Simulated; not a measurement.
# K2H2F4, PBE: a self-consistent calculation at fixed positions

Program: an electronic-structure code (development build), plane waves with its own PAW datasets. The cell is a crystal's, with a point defect. It was generated, and needn't be a real material.

## Input

Lengths are in Å, energies in eV and positions fractional. Keys for the starting density, mixing and convergence are left out.

```yaml
crystal:
  lattice:
    - [-2.576046, 2.860463, 3.314758]
    - [2.698519, -2.939764, 3.482755]
    - [2.746387, 3.110105, -3.380784]
  atoms:
    - { symbol: K, position: [0.008295, 0.005953, 0.001671] }
    - { symbol: K, position: [0.497975, 0.496141, 0.002335] }
    - { symbol: H, position: [0.509374, 0.002356, 0.505959] }
    - { symbol: F, position: [0.005627, 0.492469, 0.49654] }
    - { symbol: F, position: [0.638746, 0.14764, 0.786943] }
    - { symbol: F, position: [0.143959, 0.368865, 0.504558] }
    - { symbol: H, position: [0.365604, 0.858551, 0.225804] }
    - { symbol: F, position: [0.863957, 0.641259, 0.509917] }
kpoints:
  mp_grid: { grid: [4, 4, 4], shift: [0.0, 0.0, 0.0] }
magnetization:
  spin_polarized: false
scf:
  occupations: { method: fermi_dirac }
  lower_state_search: "off"
hamiltonian:
  pseudopotentials: { kind: paw }
  xc: pbe
total_charge: 1
basis:
  ecutwfc: 420
```

## Result

- Free energy: -6317.6226 eV per cell, -789.7028 eV per atom (its zero depends on the PAW datasets)
- Energy extrapolated to zero smearing: -6317.5549 eV per cell
- Valence electrons: 47
- k-points at the start of the run: 36
- Spin: not polarised

Electrons near each atom are the smooth valence density's integral over a sphere (radii in Å: K 1.40, H 0.66, F 0.96). The spheres may overlap, only waves up to 11 Å⁻¹ are summed, and the values aren't ionic charges.

| Atom | Electrons |
|---|---|
| K 1 | 8.09 |
| K 2 | 8.13 |
| H 3 | 0.69 |
| F 4 | 9.20 |
| F 5 | 6.79 |
| F 6 | 8.19 |
| H 7 | 0.68 |
| F 8 | 7.62 |

Long-wave Fourier components of the smooth valence density, as its integral over the cell times exp(-iG·r), in electrons:

| h k l | d, Å | Re | Im |
|---|---|---|---|
| 0 1 -1 | 4.536 | 8.69 | -4.42 |
| 1 0 0 | 4.427 | 8.23 | 3.39 |
| 0 1 0 | 4.324 | -8.73 | -4.71 |
| 1 0 -1 | 4.168 | -8.28 | 3.97 |
| 0 0 1 | 4.143 | -4.26 | 5.36 |
| 1 -1 0 | 3.901 | 0.97 | -0.02 |
| 1 1 -1 | 3.396 | 35.4 | -0.33 |
| 1 -1 1 | 2.981 | 13.0 | -5.03 |
| 1 -1 -1 | 2.717 | 11.0 | 3.65 |
| 1 1 0 | 2.642 | -4.88 | 4.51 |
| 0 2 -1 | 2.618 | -0.74 | -0.13 |
| 1 1 -2 | 2.611 | -4.86 | -4.38 |
| 2 0 -1 | 2.509 | -0.10 | -0.06 |
| 0 1 -2 | 2.498 | -15.6 | 1.12 |

This state isn't known to be the ground state.
